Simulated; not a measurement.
# MgBr2, a composed functional: a self-consistent calculation at fixed positions

Program: an electronic-structure code (development build), plane waves with its own PAW datasets. The cell is strained, with displaced atoms. It was generated, and needn't be a real material.

## Input

Lengths are in Å, energies in eV and positions fractional. Keys for the starting density, mixing and convergence are left out.

```yaml
crystal:
  lattice:
    - [3.797479, 0.042769, 0.00199]
    - [-1.8617, 3.206944, 0.011306]
    - [0.00327, 0.023338, 6.489781]
  atoms:
    - { symbol: Mg, position: [0.069467, 0.063632, 0.03238] }
    - { symbol: Br, position: [0.272221, 0.631468, 0.243109] }
    - { symbol: Br, position: [0.700165, 0.3328, 0.766272] }
kpoints:
  mp_grid: { grid: [5, 6, 3], shift: [0.5, 0.5, 0.5] }
magnetization:
  spin_polarized: false
scf:
  occupations: { method: fermi_dirac, width: 0.0123 }
  lower_state_search: "off"
hamiltonian:
  pseudopotentials: { kind: paw }
  xc: { exchange: r2scan, correlation: pbesol }
basis:
  ecutwfc: 500
```

## Result

- Free energy: -7531.4844 eV per cell, -2510.4948 eV per atom (its zero depends on the PAW datasets)
- Energy extrapolated to zero smearing: -7531.4844 eV per cell
- Valence electrons: 24
- k-points at the start of the run: 45
- Spin: not polarised

Electrons near each atom are the smooth valence density's integral over a sphere (radii in Å: Mg 1.40, Br 1.40). The spheres may overlap, only waves up to 11 Å⁻¹ are summed, and the values aren't ionic charges.

| Atom | Electrons |
|---|---|
| Mg 1 | 9.04 |
| Br 2 | 6.27 |
| Br 3 | 6.16 |

Long-wave Fourier components of the smooth valence density, as its integral over the cell times exp(-iG·r), in electrons:

| h k l | d, Å | Re | Im |
|---|---|---|---|
| 0 0 1 | 6.490 | 9.55 | -1.74 |
| 1 0 0 | 3.306 | 5.11 | -3.26 |
| 0 0 2 | 3.245 | 0.15 | -2.51 |
| 1 -1 0 | 3.241 | 2.90 | -0.14 |
| 0 1 0 | 3.228 | 2.78 | -3.28 |
| 1 0 1 | 2.951 | 0.03 | -4.56 |
| 1 0 -1 | 2.940 | 12.1 | -1.01 |
| 1 -1 -1 | 2.903 | 2.41 | 1.13 |
| 0 1 1 | 2.898 | 9.74 | -3.60 |
| 1 -1 1 | 2.896 | 10.5 | -1.84 |
| 0 1 -1 | 2.881 | 2.24 | -2.07 |
| 1 0 2 | 2.321 | 4.20 | -4.69 |
| 1 0 -2 | 2.310 | 7.45 | 0.04 |
| 0 1 2 | 2.297 | 6.38 | -4.42 |

This state isn't known to be the ground state.
